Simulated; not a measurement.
# Cs7H7, r2SCAN: a self-consistent calculation at fixed positions

Program: an electronic-structure code (development build), plane waves with its own PAW datasets. The cell is a slab in vacuum. It was generated, and needn't be a real material.

## Input

Lengths are in Å, energies in eV and positions fractional. Keys for the starting density, mixing and convergence are left out.

```yaml
crystal:
  lattice:
    - [4.439063, 0.0, 0.0]
    - [-2.320088, -3.761069, 0.0]
    - [0.0, 0.0, 41.2778458]
  atoms:
    - { symbol: Cs, position: [0.035042, 0.916961, 0.2059216] }
    - { symbol: Cs, position: [0.436804, 0.57394, 0.29722073] }
    - { symbol: Cs, position: [0.741668, 0.213254, 0.38798119] }
    - { symbol: Cs, position: [0.13162, 0.794653, 0.46921451] }
    - { symbol: Cs, position: [0.296666, 0.359281, 0.56462223] }
    - { symbol: Cs, position: [0.846504, 0.144129, 0.6604258] }
    - { symbol: Cs, position: [0.0859, 0.762283, 0.74449694] }
    - { symbol: H, position: [0.706605, 0.261188, 0.26282328] }
    - { symbol: H, position: [0.039781, 0.8373, 0.34554692] }
    - { symbol: H, position: [0.357986, 0.473007, 0.43262075] }
    - { symbol: H, position: [0.813913, 0.1203, 0.51899675] }
    - { symbol: H, position: [0.051353, 0.745631, 0.61417023] }
    - { symbol: H, position: [0.377048, 0.409599, 0.69831483] }
    - { symbol: H, position: [0.756007, 0.06326, 0.7940784] }
kpoints:
  mp_grid: { grid: [5, 5, 1], shift: [0.5, 0.5, 0.0] }
magnetization:
  spin_polarized: false
scf:
  occupations: { method: fermi_dirac }
  lower_state_search: "off"
hamiltonian:
  pseudopotentials: { kind: paw }
  xc: r2scan
efield:
  axis: 3
  dipole_correction: true
basis:
  ecutwfc: 500
```

## Result

- Free energy: -39913.5734 eV per cell, -2850.9695 eV per atom (its zero depends on the PAW datasets)
- Energy extrapolated to zero smearing: -39913.5003 eV per cell
- Valence electrons: 70
- k-points at the start of the run: 13
- Spin: not polarised

Electrons near each atom are the smooth valence density's integral over a sphere (radii in Å: Cs 1.40, H 0.66). The spheres may overlap, only waves up to 11 Å⁻¹ are summed, and the values aren't ionic charges.

| Atom | Electrons |
|---|---|
| Cs 1 | 6.67 |
| Cs 2 | 6.70 |
| Cs 3 | 6.69 |
| Cs 4 | 6.70 |
| Cs 5 | 6.69 |
| Cs 6 | 6.70 |
| Cs 7 | 6.68 |
| H 8 | 0.61 |
| H 9 | 0.61 |
| H 10 | 0.63 |
| H 11 | 0.61 |
| H 12 | 0.60 |
| H 13 | 0.62 |
| H 14 | 0.51 |

Long-wave Fourier components of the smooth valence density, as its integral over the cell times exp(-iG·r), in electrons:

| h k l | d, Å | Re | Im |
|---|---|---|---|
| 0 0 1 | 41.278 | -32.4 | -4.16 |
| 0 0 2 | 20.639 | -12.8 | -2.01 |
| 0 0 3 | 13.759 | 4.61 | -0.56 |
| 0 0 4 | 10.319 | 7.81 | 6.43 |
| 0 0 5 | 8.256 | 2.14 | 0.87 |
| 0 0 6 | 6.880 | -3.69 | -3.19 |
| 0 0 7 | 5.897 | -0.46 | -4.16 |
| 0 0 8 | 5.160 | -4.35 | -0.95 |
| 0 0 9 | 4.586 | 4.04 | 6.25 |
| 0 0 10 | 4.128 | 0.49 | 10.1 |
| 1 -1 0 | 3.868 | 0.37 | -0.24 |
| 1 -1 1 | 3.851 | 0.54 | -5.75 |
| 1 -1 -1 | 3.851 | 3.50 | 0.82 |
| 1 -1 2 | 3.801 | -0.74 | -5.70 |

This state isn't known to be the ground state.
